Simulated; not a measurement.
# S6O2N4, a composed functional: a self-consistent calculation at fixed positions

Program: an electronic-structure code (development build), plane waves with its own PAW datasets. The cell is strained, with displaced atoms. It was generated, and needn't be a real material.

## Input

Lengths are in Å, energies in eV and positions fractional. Keys for the starting density, mixing and convergence are left out.

```yaml
crystal:
  lattice:
    - [3.680898, 4.519019, 0.004686]
    - [3.700101, -4.534867, 0.16757]
    - [2.842794, 0.105486, -6.436848]
  atoms:
    - { symbol: S, position: [0.442632, 0.267071, 0.796328] }
    - { symbol: S, position: [0.277507, 0.434057, 0.279901] }
    - { symbol: O, position: [0.212023, 0.171215, 0.986973] }
    - { symbol: O, position: [0.18649, 0.228689, 0.489405] }
    - { symbol: S, position: [0.448369, 0.970472, 0.667032] }
    - { symbol: S, position: [0.967442, 0.439173, 0.176276] }
    - { symbol: "N", position: [0.600078, 0.840658, 0.812279] }
    - { symbol: "N", position: [0.857503, 0.626499, 0.293665] }
    - { symbol: S, position: [0.746887, 0.978513, 0.910144] }
    - { symbol: S, position: [0.984996, 0.745574, 0.401369] }
    - { symbol: "N", position: [0.683176, 0.24565, 0.875824] }
    - { symbol: "N", position: [0.248507, 0.669534, 0.360934] }
kpoints:
  mp_grid: { grid: [4, 4, 3], shift: [0.0, 0.5, 0.0] }
magnetization:
  spin_polarized: false
scf:
  occupations: { method: fermi_dirac }
  lower_state_search: "off"
hamiltonian:
  pseudopotentials: { kind: paw }
  xc: { exchange: { pbe: 0.87, rpw86: 0.13 }, correlation: pbesol }
basis:
  ecutwfc: 420
```

## Result

- Free energy: -8112.3394 eV per cell, -676.0283 eV per atom (its zero depends on the PAW datasets)
- Energy extrapolated to zero smearing: -8112.3393 eV per cell
- Valence electrons: 68
- k-points at the start of the run: 24
- Spin: not polarised

Electrons near each atom are the smooth valence density's integral over a sphere (radii in Å: S 1.32, O 0.95, N 1.02). The spheres may overlap, only waves up to 11 Å⁻¹ are summed, and the values aren't ionic charges.

| Atom | Electrons |
|---|---|
| S 1 | 6.79 |
| S 2 | 6.71 |
| O 3 | 5.80 |
| O 4 | 5.74 |
| S 5 | 5.68 |
| S 6 | 5.80 |
| N 7 | 5.37 |
| N 8 | 5.56 |
| S 9 | 6.63 |
| S 10 | 6.94 |
| N 11 | 5.13 |
| N 12 | 5.20 |

Long-wave Fourier components of the smooth valence density, as its integral over the cell times exp(-iG·r), in electrons:

| h k l | d, Å | Re | Im |
|---|---|---|---|
| 0 0 1 | 6.498 | 1.18 | -0.84 |
| 0 1 0 | 5.494 | 0.54 | -6.04 |
| 1 0 0 | 5.401 | 0.40 | -6.40 |
| 1 0 1 | 5.032 | -12.6 | -9.85 |
| 0 1 1 | 4.955 | 13.2 | 10.4 |
| 1 -1 0 | 4.525 | 0.06 | 0.38 |
| 1 -1 1 | 3.776 | -1.80 | 1.99 |
| 0 1 -1 | 3.704 | -2.23 | -23.6 |
| 1 -1 -1 | 3.654 | 1.80 | 2.34 |
| 1 1 1 | 3.649 | 1.87 | -0.74 |
| 1 0 -1 | 3.617 | 2.51 | 24.0 |
| 1 1 0 | 3.410 | -15.4 | 4.33 |
| 1 0 2 | 3.296 | 3.24 | -7.97 |
| 0 0 2 | 3.249 | -2.82 | 15.6 |

This state isn't known to be the ground state.
